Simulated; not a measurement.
# Y2LaGa3Mg3, r2SCAN: a self-consistent calculation at fixed positions

Program: an electronic-structure code (development build), plane waves with its own PAW datasets. The cell is a crystal's, with a point defect. It was generated, and needn't be a real material.

## Input

Lengths are in Å, energies in eV and positions fractional. Keys for the starting density, mixing and convergence are left out.

```yaml
crystal:
  lattice:
    - [3.567176, 6.54581, -0.136396]
    - [-3.887013, 6.730468, -0.141309]
    - [0.002988, -0.097505, 4.437285]
  atoms:
    - { symbol: "Y", position: [0.591485, 0.407801, 0.511788] }
    - { symbol: La, position: [0.432023, 0.011874, 0.477066] }
    - { symbol: "Y", position: [0.003137, 0.592033, 0.492123] }
    - { symbol: Ga, position: [0.361982, 0.342887, 0.014867] }
    - { symbol: Ga, position: [0.653599, 0.659017, 0.948963] }
    - { symbol: Ga, position: [0.005414, 0.981275, 0.468391] }
    - { symbol: Mg, position: [0.228378, 0.770953, 0.00456] }
    - { symbol: Mg, position: [0.764315, 0.998173, 0.004693] }
    - { symbol: Mg, position: [0.987214, 0.247117, 0.994661] }
kpoints:
  mp_grid: { grid: [3, 3, 4], shift: [0.0, 0.0, 0.0] }
magnetization:
  spin_polarized: false
scf:
  occupations: { method: fermi_dirac }
  lower_state_search: "off"
hamiltonian:
  pseudopotentials: { kind: paw }
  xc: r2scan
basis:
  ecutwfc: 500
```

## Result

- Free energy: -31138.5847 eV per cell, -3459.8427 eV per atom (its zero depends on the PAW datasets)
- Energy extrapolated to zero smearing: -31138.5300 eV per cell
- Valence electrons: 102
- k-points at the start of the run: 19
- Spin: not polarised

Electrons near each atom are the smooth valence density's integral over a sphere (radii in Å: Y 1.40, La 1.40, Ga 1.40, Mg 1.40). The spheres may overlap, only waves up to 11 Å⁻¹ are summed, and the values aren't ionic charges.

| Atom | Electrons |
|---|---|
| Y 1 | 8.78 |
| La 2 | 8.20 |
| Y 3 | 8.74 |
| Ga 4 | 12.08 |
| Ga 5 | 12.05 |
| Ga 6 | 12.13 |
| Mg 7 | 8.97 |
| Mg 8 | 9.01 |
| Mg 9 | 8.89 |

Long-wave Fourier components of the smooth valence density, as its integral over the cell times exp(-iG·r), in electrons:

| h k l | d, Å | Re | Im |
|---|---|---|---|
| 0 1 0 | 6.633 | 2.60 | 0.86 |
| 1 1 0 | 6.628 | 8.15 | 3.70 |
| 1 0 0 | 6.362 | 2.11 | 2.27 |
| 0 0 1 | 4.434 | 13.9 | -0.69 |
| 1 2 0 | 3.884 | 15.5 | 4.19 |
| 1 1 -1 | 3.761 | -7.96 | -0.08 |
| 1 -1 0 | 3.724 | 15.7 | -0.99 |
| 0 1 -1 | 3.723 | -3.95 | 3.32 |
| 2 1 0 | 3.721 | 17.6 | -4.47 |
| 1 0 -1 | 3.674 | -4.68 | 3.08 |
| 0 1 1 | 3.651 | -8.69 | -5.41 |
| 1 1 1 | 3.615 | 0.93 | -3.48 |
| 1 0 1 | 3.603 | -12.7 | -2.96 |
| 0 2 0 | 3.316 | 3.58 | 3.58 |

This state isn't known to be the ground state.
